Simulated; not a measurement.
# Be4Ba2Co4, PBE: a self-consistent calculation at fixed positions

Program: an electronic-structure code (development build), plane waves with its own PAW datasets. The cell is a known structure type with other elements put in, at an estimated volume. It was generated, and needn't be a real material.

## Input

Lengths are in Å, energies in eV and positions fractional. Keys for the starting density, mixing and convergence are left out.

```yaml
crystal:
  lattice:
    - [-2.995638, 2.995638, 4.024112]
    - [2.995638, -2.995638, 4.024112]
    - [2.995638, 2.995638, -4.024112]
  atoms:
    - { symbol: Be, position: [0.872, 0.372, 0.244] }
    - { symbol: Be, position: [0.372, 0.128, 0.5] }
    - { symbol: Be, position: [0.128, 0.628, 0.756] }
    - { symbol: Be, position: [0.628, 0.872, 0.5] }
    - { symbol: Ba, position: [0.25, 0.25, 0.0] }
    - { symbol: Ba, position: [0.75, 0.75, 0.0] }
    - { symbol: Co, position: [0.333, 0.833, 0.166] }
    - { symbol: Co, position: [0.833, 0.667, 0.5] }
    - { symbol: Co, position: [0.667, 0.167, 0.834] }
    - { symbol: Co, position: [0.167, 0.333, 0.5] }
kpoints:
  mp_grid: { grid: [4, 4, 4], shift: [0.0, 0.0, 0.0] }
magnetization:
  spin_polarized: false
scf:
  occupations: { method: fermi_dirac }
  lower_state_search: "off"
hamiltonian:
  pseudopotentials: { kind: paw }
  xc: pbe
basis:
  ecutwfc: 420
```

## Result

- Free energy: -32759.9668 eV per cell, -3275.9967 eV per atom (its zero depends on the PAW datasets)
- Energy extrapolated to zero smearing: -32759.8650 eV per cell
- Valence electrons: 96
- k-points at the start of the run: 13
- Spin: not polarised

Electrons near each atom are the smooth valence density's integral over a sphere (radii in Å: Be 1.31, Ba 1.40, Co 1.39). The spheres may overlap, only waves up to 11 Å⁻¹ are summed, and the values aren't ionic charges.

| Atom | Electrons |
|---|---|
| Be 1 | 4.40 |
| Be 2 | 4.40 |
| Be 3 | 4.40 |
| Be 4 | 4.40 |
| Ba 5 | 7.52 |
| Ba 6 | 7.52 |
| Co 7 | 17.36 |
| Co 8 | 17.36 |
| Co 9 | 17.36 |
| Co 10 | 17.36 |

Long-wave Fourier components of the smooth valence density, as its integral over the cell times exp(-iG·r), in electrons:

| h k l | d, Å | Re | Im |
|---|---|---|---|
| 0 0 1 | 4.237 | -5.46 | 0.00 |
| 1 -1 0 | 4.237 | -5.46 | 0.00 |
| 1 1 -1 | 4.024 | 51.1 | 0.00 |
| 1 -1 1 | 2.996 | -18.6 | 0.00 |
| 1 -1 -1 | 2.996 | -18.6 | 0.00 |
| 0 2 -1 | 2.918 | -20.0 | 0.00 |
| 1 1 0 | 2.918 | -20.0 | 0.00 |
| 1 1 -2 | 2.918 | -20.0 | 0.00 |
| 2 0 -1 | 2.918 | -20.0 | 0.00 |
| 0 1 1 | 2.542 | 33.3 | 0.00 |
| 0 1 -2 | 2.542 | -33.3 | 0.00 |
| 1 0 1 | 2.542 | -33.3 | 0.00 |
| 1 0 -2 | 2.542 | 33.3 | 0.00 |
| 1 -2 0 | 2.542 | -33.3 | 0.00 |

This state isn't known to be the ground state.
